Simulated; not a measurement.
# Ca8O8, a composed functional: a self-consistent calculation at fixed positions

Program: an electronic-structure code (development build), plane waves with its own PAW datasets. The cell is a slab in vacuum. It was generated, and needn't be a real material.

## Input

Lengths are in Å, energies in eV and positions fractional. Keys for the starting density, mixing and convergence are left out.

```yaml
crystal:
  lattice:
    - [3.447138, 0.0, 0.0]
    - [-1.666208, -3.114125, 0.0]
    - [0.0, 0.0, 37.55057974]
  atoms:
    - { symbol: Ca, position: [0.776012, 0.355913, 0.26968054] }
    - { symbol: Ca, position: [0.36013, 0.612193, 0.33720799] }
    - { symbol: Ca, position: [0.952109, 0.951349, 0.41173838] }
    - { symbol: Ca, position: [0.676932, 0.267542, 0.47888591] }
    - { symbol: Ca, position: [0.282753, 0.661738, 0.55500532] }
    - { symbol: Ca, position: [0.002611, 0.039556, 0.62914894] }
    - { symbol: Ca, position: [0.564193, 0.307511, 0.70376319] }
    - { symbol: Ca, position: [0.140574, 0.652832, 0.77363865] }
    - { symbol: O, position: [0.4554, 0.592348, 0.22636135] }
    - { symbol: O, position: [0.058798, 0.983424, 0.30328939] }
    - { symbol: O, position: [0.677336, 0.294056, 0.378109] }
    - { symbol: O, position: [0.303827, 0.663937, 0.44414157] }
    - { symbol: O, position: [0.988386, 0.948331, 0.51806357] }
    - { symbol: O, position: [0.682609, 0.370417, 0.59135921] }
    - { symbol: O, position: [0.222605, 0.655905, 0.66482256] }
    - { symbol: O, position: [0.944482, 0.08358, 0.73879419] }
kpoints:
  mp_grid: { grid: [6, 6, 1], shift: [0.5, 0.0, 0.0] }
magnetization:
  spin_polarized: false
scf:
  occupations: { method: fermi_dirac }
  lower_state_search: "off"
hamiltonian:
  pseudopotentials: { kind: paw }
  xc: { exchange: { rpw86: 0.49, b88: 0.51 }, correlation: lyp }
efield:
  axis: 3
  dipole_correction: true
  amplitude: 0.277
basis:
  ecutwfc: 420
```

## Result

- Free energy: -19232.9621 eV per cell, -1202.0601 eV per atom (its zero depends on the PAW datasets)
- Energy extrapolated to zero smearing: -19232.8574 eV per cell
- Valence electrons: 128
- k-points at the start of the run: 18
- Spin: not polarised

Electrons near each atom are the smooth valence density's integral over a sphere (radii in Å: Ca 1.40, O 0.95). The spheres may overlap, only waves up to 11 Å⁻¹ are summed, and the values aren't ionic charges.

| Atom | Electrons |
|---|---|
| Ca 1 | 8.58 |
| Ca 2 | 8.59 |
| Ca 3 | 8.73 |
| Ca 4 | 8.62 |
| Ca 5 | 8.64 |
| Ca 6 | 8.61 |
| Ca 7 | 8.64 |
| Ca 8 | 8.58 |
| O 9 | 5.30 |
| O 10 | 5.69 |
| O 11 | 5.65 |
| O 12 | 5.70 |
| O 13 | 5.65 |
| O 14 | 5.65 |
| O 15 | 5.65 |
| O 16 | 5.69 |

Long-wave Fourier components of the smooth valence density, as its integral over the cell times exp(-iG·r), in electrons:

| h k l | d, Å | Re | Im |
|---|---|---|---|
| 0 0 1 | 37.551 | -67.8 | 2.26 |
| 0 0 2 | 18.775 | -16.7 | 2.72 |
| 0 0 3 | 12.517 | 16.5 | -4.15 |
| 0 0 4 | 9.388 | 14.0 | -1.07 |
| 0 0 5 | 7.510 | -3.41 | 0.91 |
| 0 0 6 | 6.258 | -12.0 | 4.09 |
| 0 0 7 | 5.364 | 1.04 | -2.54 |
| 0 0 8 | 4.694 | 3.67 | -3.14 |
| 0 0 9 | 4.172 | 5.00 | 3.17 |
| 0 0 10 | 3.755 | -1.91 | 0.20 |
| 0 0 11 | 3.414 | -4.37 | -0.64 |
| 0 0 12 | 3.129 | -2.13 | 1.29 |
| 0 1 0 | 3.114 | -6.07 | 0.06 |
| 0 1 1 | 3.103 | -1.16 | 4.48 |

This state isn't known to be the ground state.
